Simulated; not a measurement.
# Cl12Hf2Fe2, LDA: a self-consistent calculation at fixed positions

Program: an electronic-structure code (development build), plane waves with its own PAW datasets. The cell is strained, with displaced atoms. It was generated, and needn't be a real material.

## Input

Lengths are in Å, energies in eV and positions fractional. Keys for the starting density, mixing and convergence are left out.

```yaml
crystal:
  lattice:
    - [3.027992, 5.320738, -0.039974]
    - [-3.129012, 5.379062, -0.022565]
    - [-0.032684, -0.067789, 11.597305]
  atoms:
    - { symbol: Cl, position: [0.315272, 0.983792, 0.614674] }
    - { symbol: Cl, position: [0.698856, 0.325602, 0.625277] }
    - { symbol: Cl, position: [0.949995, 0.712173, 0.611881] }
    - { symbol: Cl, position: [0.680903, 0.975895, 0.871292] }
    - { symbol: Cl, position: [0.963781, 0.343812, 0.876121] }
    - { symbol: Cl, position: [0.344498, 0.677773, 0.870552] }
    - { symbol: Cl, position: [0.657528, 0.052536, 0.383317] }
    - { symbol: Cl, position: [0.329816, 0.6666, 0.366454] }
    - { symbol: Cl, position: [0.011691, 0.317639, 0.383597] }
    - { symbol: Cl, position: [0.298666, 0.040233, 0.136224] }
    - { symbol: Cl, position: [0.016738, 0.685194, 0.132286] }
    - { symbol: Cl, position: [0.673027, 0.310723, 0.132676] }
    - { symbol: Hf, position: [0.652719, 0.695935, 0.753] }
    - { symbol: Hf, position: [0.325181, 0.339127, 0.250865] }
    - { symbol: Fe, position: [0.992968, 0.003366, 0.762607] }
    - { symbol: Fe, position: [0.986959, 0.005912, 0.257896] }
kpoints:
  mp_grid: { grid: [4, 4, 2], shift: [0.5, 0.5, 0.0] }
magnetization:
  spin_polarized: false
scf:
  occupations: { method: fermi_dirac }
  lower_state_search: "off"
hamiltonian:
  pseudopotentials: { kind: paw }
  xc: lda
basis:
  ecutwfc: 420
```

## Result

- Free energy: -52340.9158 eV per cell, -3271.3072 eV per atom (its zero depends on the PAW datasets)
- Energy extrapolated to zero smearing: -52340.7671 eV per cell
- Valence electrons: 168
- k-points at the start of the run: 16
- Spin: not polarised

Electrons near each atom are the smooth valence density's integral over a sphere (radii in Å: Cl 1.28, Hf 1.40, Fe 1.40). The spheres may overlap, only waves up to 11 Å⁻¹ are summed, and the values aren't ionic charges.

| Atom | Electrons |
|---|---|
| Cl 1 | 6.15 |
| Cl 2 | 6.15 |
| Cl 3 | 6.16 |
| Cl 4 | 6.29 |
| Cl 5 | 6.19 |
| Cl 6 | 6.23 |
| Cl 7 | 6.20 |
| Cl 8 | 6.20 |
| Cl 9 | 6.16 |
| Cl 10 | 6.24 |
| Cl 11 | 6.21 |
| Cl 12 | 6.20 |
| Hf 13 | 24.05 |
| Hf 14 | 24.06 |
| Fe 15 | 15.36 |
| Fe 16 | 15.48 |

Long-wave Fourier components of the smooth valence density, as its integral over the cell times exp(-iG·r), in electrons:

| h k l | d, Å | Re | Im |
|---|---|---|---|
| 0 0 1 | 11.597 | -1.18 | -1.01 |
| 0 0 2 | 5.798 | -74.0 | 4.81 |
| 0 1 0 | 5.380 | 11.8 | 0.00 |
| 1 1 0 | 5.349 | 7.71 | 0.94 |
| 1 0 0 | 5.293 | 7.62 | 2.19 |
| 0 1 -1 | 4.882 | 41.4 | -3.36 |
| 1 1 -1 | 4.879 | -39.4 | 2.12 |
| 0 1 1 | 4.879 | -43.0 | 5.53 |
| 1 1 1 | 4.835 | 39.4 | -2.38 |
| 1 0 -1 | 4.835 | 40.4 | 2.57 |
| 1 0 1 | 4.795 | -40.2 | -2.55 |
| 1 1 -2 | 3.955 | -6.04 | -4.64 |
| 0 1 -2 | 3.946 | -7.57 | -2.28 |
| 0 1 2 | 3.942 | -7.91 | -0.71 |

This state isn't known to be the ground state.
